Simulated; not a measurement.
# La2, a composed functional: a self-consistent calculation at fixed positions

Program: an electronic-structure code (development build), plane waves with its own PAW datasets. The cell matches entry 9008503 of the Crystallography Open Database, at 0.974 times its volume per atom.

## Input

Lengths are in Å, energies in eV and positions fractional. Keys for the starting density, mixing and convergence are left out.

```yaml
crystal:
  lattice:
    - [3.71708767, 0.0, 0.0]
    - [-1.85854383, 3.21909704, 0.0]
    - [0.0, 0.0, 6.0167259]
  atoms:
    - { symbol: La, position: [0.33333, 0.66667, 0.25] }
    - { symbol: La, position: [0.66666, 0.33333, 0.75] }
kpoints:
  mp_grid: { grid: [6, 6, 3], shift: [0.0, 0.0, 0.0] }
magnetization:
  spin_polarized: false
scf:
  occupations: { method: cold, width: 0.0343 }
  lower_state_search: "off"
hamiltonian:
  pseudopotentials: { kind: paw }
  xc: { exchange: { rpw86: 0.42, b88: 0.58 }, correlation: lyp }
basis:
  ecutwfc: 420
```

## Result

- Free energy: -12565.0369 eV per cell, -6282.5184 eV per atom (its zero depends on the PAW datasets)
- Energy extrapolated to zero smearing: -12565.0374 eV per cell
- Valence electrons: 22
- k-points at the start of the run: 14
- Spin: not polarised

Electrons near each atom are the smooth valence density's integral over a sphere (radii in Å: La 1.40). The spheres may overlap, only waves up to 11 Å⁻¹ are summed, and the values aren't ionic charges.

| Atom | Electrons |
|---|---|
| La 1 | 8.31 |
| La 2 | 8.31 |

Long-wave Fourier components of the smooth valence density, as its integral over the cell times exp(-iG·r), in electrons:

| h k l | d, Å | Re | Im |
|---|---|---|---|
| 0 1 0 | 3.219 | -4.47 | 0.00 |
| 1 0 0 | 3.219 | -4.47 | 0.00 |
| 1 -1 0 | 3.219 | -4.47 | 0.00 |
| 0 0 2 | 3.008 | -7.95 | 0.00 |
| 0 1 1 | 2.838 | 6.19 | 0.00 |
| 0 1 -1 | 2.838 | -6.19 | 0.00 |
| 1 0 1 | 2.838 | -6.19 | 0.00 |
| 1 0 -1 | 2.838 | 6.19 | 0.00 |
| 1 -1 1 | 2.838 | 6.19 | 0.00 |
| 1 -1 -1 | 2.838 | -6.19 | 0.00 |
| 0 1 2 | 2.198 | 2.02 | 0.00 |
| 0 1 -2 | 2.198 | 2.02 | 0.00 |
| 1 0 2 | 2.198 | 2.02 | 0.00 |
| 1 0 -2 | 2.198 | 2.02 | 0.00 |

This state isn't known to be the ground state.
